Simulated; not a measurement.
# O2La2Se, r2SCAN: a self-consistent calculation at fixed positions

Program: an electronic-structure code (development build), plane waves with its own PAW datasets. The cell is a crystal's, with a point defect. It was generated, and needn't be a real material.

## Input

Lengths are in Å, energies in eV and positions fractional. Keys for the starting density, mixing and convergence are left out.

```yaml
crystal:
  lattice:
    - [4.13948, 0.014458, 0.045404]
    - [-2.057219, 3.571482, -0.003546]
    - [0.077812, 0.037907, 7.013624]
  atoms:
    - { symbol: O, position: [0.673087, 0.321532, 0.61067] }
    - { symbol: O, position: [0.318963, 0.685618, 0.394218] }
    - { symbol: La, position: [0.718182, 0.3509, 0.241986] }
    - { symbol: La, position: [0.333916, 0.614587, 0.718353] }
    - { symbol: Se, position: [0.976907, 0.971448, 0.996958] }
kpoints:
  mp_grid: { grid: [5, 5, 3], shift: [0.0, 0.5, 0.0] }
magnetization:
  spin_polarized: false
scf:
  occupations: { method: fermi_dirac }
  lower_state_search: "off"
hamiltonian:
  pseudopotentials: { kind: paw }
  xc: r2scan
basis:
  ecutwfc: 500
```

## Result

- Free energy: -19155.0566 eV per cell, -3831.0113 eV per atom (its zero depends on the PAW datasets)
- Energy extrapolated to zero smearing: -19155.0566 eV per cell
- Valence electrons: 50
- k-points at the start of the run: 38
- Spin: not polarised

Electrons near each atom are the smooth valence density's integral over a sphere (radii in Å: O 0.95, La 1.40, Se 1.40). The spheres may overlap, only waves up to 11 Å⁻¹ are summed, and the values aren't ionic charges.

| Atom | Electrons |
|---|---|
| O 1 | 5.65 |
| O 2 | 5.65 |
| La 3 | 8.17 |
| La 4 | 8.23 |
| Se 5 | 15.33 |

Long-wave Fourier components of the smooth valence density, as the integral over the cell of the density times exp(-iG·r), in electrons:

| h k l | d, Å | Re | Im |
|---|---|---|---|
| 0 0 1 | 7.012 | 4.44 | 0.29 |
| 1 0 0 | 3.593 | 3.87 | 2.26 |
| 0 1 0 | 3.579 | 0.74 | 1.53 |
| 1 -1 0 | 3.572 | 1.23 | 0.54 |
| 0 0 2 | 3.506 | 4.42 | -2.10 |
| 1 0 1 | 3.230 | 17.9 | 1.51 |
| 0 1 1 | 3.201 | 13.9 | 0.49 |
| 1 -1 1 | 3.201 | 13.3 | 1.26 |
| 0 1 -1 | 3.174 | 15.8 | 1.77 |
| 1 0 -1 | 3.167 | 12.3 | 4.08 |
| 1 -1 -1 | 3.166 | 18.9 | -3.69 |
| 1 0 2 | 2.541 | 17.2 | 1.84 |
| 1 -1 2 | 2.519 | 5.84 | -0.18 |
| 0 1 2 | 2.518 | 5.83 | 4.02 |

This state isn't known to be the ground state.
